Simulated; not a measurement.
# Rh3Zr, PBE: a self-consistent calculation at fixed positions

Program: an electronic-structure code (development build), plane waves with its own PAW datasets. The cell matches entry 1538605 of the Crystallography Open Database, at 1.045 times its volume per atom.

## Input

Lengths are in Å, energies in eV and positions fractional. Keys for the starting density, mixing and convergence are left out.

```yaml
crystal:
  lattice:
    - [3.94404537, 0.0, 0.0]
    - [0.0, 3.94404537, 0.0]
    - [0.0, 0.0, 3.94404537]
  atoms:
    - { symbol: Rh, position: [0.0, 0.5, 0.5] }
    - { symbol: Rh, position: [0.5, 0.0, 0.5] }
    - { symbol: Rh, position: [0.5, 0.5, 0.0] }
    - { symbol: Zr, position: [0.0, 0.0, 0.0] }
kpoints:
  mp_grid: { grid: [5, 5, 5], shift: [0.5, 0.5, 0.5] }
magnetization:
  spin_polarized: false
scf:
  occupations: { method: gaussian, width: 0.02 }
  lower_state_search: "off"
hamiltonian:
  pseudopotentials: { kind: paw }
  xc: pbe
basis:
  ecutwfc: 420
```

## Result

- Free energy: -23395.2454 eV per cell, -5848.8113 eV per atom (its zero depends on the PAW datasets)
- Energy extrapolated to zero smearing: -23395.2449 eV per cell
- Valence electrons: 63
- k-points at the start of the run: 10
- Spin: not polarised

Electrons near each atom are the smooth valence density's integral over a sphere (radii in Å: Rh 1.40, Zr 1.40). The spheres may overlap, only waves up to 11 Å⁻¹ are summed, and the values aren't ionic charges.

| Atom | Electrons |
|---|---|
| Rh 1 | 16.39 |
| Rh 2 | 16.39 |
| Rh 3 | 16.39 |
| Zr 4 | 10.25 |

Long-wave Fourier components of the smooth valence density, as its integral over the cell times exp(-iG·r), in electrons:

| h k l | d, Å | Re | Im |
|---|---|---|---|
| 0 0 1 | 3.944 | -5.15 | 0.00 |
| 0 1 0 | 3.944 | -5.15 | 0.00 |
| 1 0 0 | 3.944 | -5.15 | 0.00 |
| 0 1 1 | 2.789 | -4.64 | 0.00 |
| 0 1 -1 | 2.789 | -4.64 | 0.00 |
| 1 0 1 | 2.789 | -4.64 | 0.00 |
| 1 0 -1 | 2.789 | -4.64 | 0.00 |
| 1 1 0 | 2.789 | -4.64 | 0.00 |
| 1 -1 0 | 2.789 | -4.64 | 0.00 |
| 1 1 1 | 2.277 | 27.9 | 0.00 |
| 1 1 -1 | 2.277 | 27.9 | 0.00 |
| 1 -1 1 | 2.277 | 27.9 | 0.00 |
| 1 -1 -1 | 2.277 | 27.9 | 0.00 |
| 0 0 2 | 1.972 | 22.6 | 0.00 |

This state isn't known to be the ground state.
